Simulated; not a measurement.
# Pb10Ba6, BLYP: a self-consistent calculation at fixed positions

Program: an electronic-structure code (development build), plane waves with its own PAW datasets. The cell matches entry 1537172 of the Crystallography Open Database, at 1.048 times its volume per atom.

## Input

Lengths are in Å, energies in eV and positions fractional. Keys for the starting density, mixing and convergence are left out.

```yaml
crystal:
  lattice:
    - [5.66415666, 4.59723958, 0.0]
    - [5.66415666, -4.59723958, 0.0]
    - [0.0, 0.0, -11.55784522]
  atoms:
    - { symbol: Pb, position: [0.58378, 0.01436, 0.75] }
    - { symbol: Pb, position: [0.41622, 0.98564, 0.25] }
    - { symbol: Pb, position: [0.01436, 0.58378, 0.25] }
    - { symbol: Pb, position: [0.98564, 0.41622, 0.75] }
    - { symbol: Pb, position: [0.19504, 0.80496, 0.44602] }
    - { symbol: Pb, position: [0.80496, 0.19504, 0.94602] }
    - { symbol: Pb, position: [0.80496, 0.19504, 0.55398] }
    - { symbol: Pb, position: [0.19504, 0.80496, 0.05398] }
    - { symbol: Pb, position: [0.53799, 0.46201, 0.75] }
    - { symbol: Pb, position: [0.46201, 0.53799, 0.25] }
    - { symbol: Ba, position: [0.70685, 0.70685, 0.0] }
    - { symbol: Ba, position: [0.29315, 0.29315, 0.5] }
    - { symbol: Ba, position: [0.29315, 0.29315, 0.0] }
    - { symbol: Ba, position: [0.70685, 0.70685, 0.5] }
    - { symbol: Ba, position: [0.1356, 0.8644, 0.75] }
    - { symbol: Ba, position: [0.8644, 0.1356, 0.25] }
kpoints:
  mp_grid: { grid: [3, 3, 2], shift: [0.0, 0.0, 0.5] }
magnetization:
  spin_polarized: false
scf:
  occupations: { method: fermi_dirac }
  lower_state_search: "off"
hamiltonian:
  pseudopotentials: { kind: paw }
  xc: blyp
basis:
  ecutwfc: 420
```

## Result

- Free energy: -155164.9997 eV per cell, -9697.8125 eV per atom (its zero depends on the PAW datasets)
- Energy extrapolated to zero smearing: -155164.8623 eV per cell
- Valence electrons: 200
- k-points at the start of the run: 4
- Spin: not polarised

Electrons near each atom are the smooth valence density's integral over a sphere (radii in Å: Pb 1.40, Ba 1.40). The spheres may overlap, only waves up to 11 Å⁻¹ are summed, and the values aren't ionic charges.

| Atom | Electrons |
|---|---|
| Pb 1 | 12.09 |
| Pb 2 | 12.09 |
| Pb 3 | 12.09 |
| Pb 4 | 12.09 |
| Pb 5 | 12.09 |
| Pb 6 | 12.09 |
| Pb 7 | 12.09 |
| Pb 8 | 12.09 |
| Pb 9 | 12.08 |
| Pb 10 | 12.08 |
| Ba 11 | 7.37 |
| Ba 12 | 7.37 |
| Ba 13 | 7.37 |
| Ba 14 | 7.37 |
| Ba 15 | 7.37 |
| Ba 16 | 7.37 |

Long-wave Fourier components of the smooth valence density, as its integral over the cell times exp(-iG·r), in electrons:

| h k l | d, Å | Re | Im |
|---|---|---|---|
| 0 1 0 | 7.139 | -2.10 | 0.00 |
| 1 0 0 | 7.139 | -2.10 | 0.00 |
| 0 1 1 | 6.074 | 23.3 | 0.00 |
| 0 1 -1 | 6.074 | -23.3 | 0.00 |
| 1 0 1 | 6.074 | -23.3 | 0.00 |
| 1 0 -1 | 6.074 | 23.3 | 0.00 |
| 0 0 2 | 5.779 | -19.3 | 0.00 |
| 1 1 0 | 5.664 | 21.5 | 0.00 |
| 1 -1 0 | 4.597 | -29.4 | 0.00 |
| 0 1 2 | 4.492 | 14.3 | 0.00 |
| 0 1 -2 | 4.492 | 14.3 | 0.00 |
| 1 0 2 | 4.492 | 14.3 | 0.00 |
| 1 0 -2 | 4.492 | 14.3 | 0.00 |
| 1 -1 1 | 4.272 | -5.40 | 0.00 |

This state isn't known to be the ground state.
